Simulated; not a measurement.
# CuO2Cr, PBE +U with spin-orbit coupling: a self-consistent calculation at fixed positions

Program: an electronic-structure code (development build), plane waves with its own PAW datasets. The cell is strained, with displaced atoms. It was generated, and needn't be a real material.

## Input

Lengths are in Å, energies in eV and positions fractional. Keys for the starting density, mixing and convergence are left out.

```yaml
crystal:
  lattice:
    - [3.060083, -0.043084, 0.00932]
    - [-1.567353, 2.664061, 0.092979]
    - [0.042741, -1.545547, 5.645481]
  atoms:
    - { symbol: Cu, position: [0.98625, 0.998127, 0.994848], spin: 1, spin_axis: [0.0073, -0.26404, 0.96448] }
    - { symbol: O, position: [0.124872, 0.213205, 0.317346] }
    - { symbol: O, position: [0.904888, 0.78576, 0.673607] }
    - { symbol: Cr, position: [0.499627, 0.001535, 0.500029], spin: -3, spin_axis: [0.0073, -0.26404, 0.96448] }
kpoints:
  mp_grid: { grid: [7, 7, 3], shift: [0.0, 0.0, 0.5] }
magnetization:
  noncollinear: true
  spin_orbit: true
scf:
  occupations: { method: fermi_dirac }
hamiltonian:
  pseudopotentials: { kind: paw_fr }
  xc: pbe
  hubbard:
    sites:
      - { species: Cr, l: d, u_eff: 3.39 }
      - { species: Cu, l: d, u_eff: 1.5 }
    projectors: all-electron-ortho-atomic
basis:
  ecutwfc: 420
```

## Result

- Free energy: -11136.7936 eV per cell, -2784.1984 eV per atom (its zero depends on the PAW datasets)
- Energy extrapolated to zero smearing: -11136.7935 eV per cell
- Valence electrons: 45
- k-points at the start of the run: 147
- Spin: spinor wavefunctions
- Total spin moment of the cell: about (0.0, 0.8, -2.9) μB

Electrons near each atom are the smooth valence density's integral over a sphere (radii in Å: Cu 1.40, O 0.95, Cr 1.40). The spheres may overlap, only waves up to 11 Å⁻¹ are summed, and the values aren't ionic charges. The spin moments are the program's own, under a smooth weight round each atom that overlaps its neighbours', so an atom can show some of a neighbour's spin and they needn't add up to the total.

| Atom | Electrons | Spin moment (x, y, z), μB |
|---|---|---|
| Cu 1 | 18.99 | 0.00, 0.00, 0.00 |
| O 2 | 5.74 | 0.00, 0.07, -0.25 |
| O 3 | 5.77 | 0.00, 0.08, -0.29 |
| Cr 4 | 13.77 | -0.02, 0.72, -2.62 |

Eigenvalues of the Hubbard occupation matrices (spin and orbital together):

- Cu 1 3d: 0.86 0.87 0.99 0.99 0.99 0.99 0.99 1.00 1.00 1.00
- Cr 4 3d: 0.06 0.07 0.08 0.21 0.23 0.34 0.35 0.98 0.99 0.99

Long-wave Fourier components of the smooth valence density, as its integral over the cell times exp(-iG·r), in electrons:

| h k l | d, Å | Re | Im |
|---|---|---|---|
| 0 0 1 | 5.699 | 0.42 | 0.42 |
| 0 0 2 | 2.849 | 17.8 | 0.62 |
| 1 -1 0 | 2.660 | 11.6 | 0.28 |
| 1 0 0 | 2.601 | 11.3 | 0.56 |
| 0 1 -1 | 2.576 | 11.3 | -0.36 |
| 0 1 0 | 2.574 | 23.6 | 0.09 |
| 1 -1 1 | 2.534 | 23.1 | 1.41 |
| 1 0 -1 | 2.470 | 23.0 | 0.49 |
| 1 -1 -1 | 2.303 | 13.8 | 1.43 |
| 1 0 1 | 2.275 | 13.5 | 1.93 |
| 0 1 -2 | 2.172 | 13.3 | -0.39 |
| 0 1 1 | 2.168 | -1.63 | 0.40 |
| 1 -1 2 | 2.078 | -1.40 | 1.81 |
| 1 0 -2 | 2.034 | -1.13 | 1.14 |

This state isn't known to be the ground state.
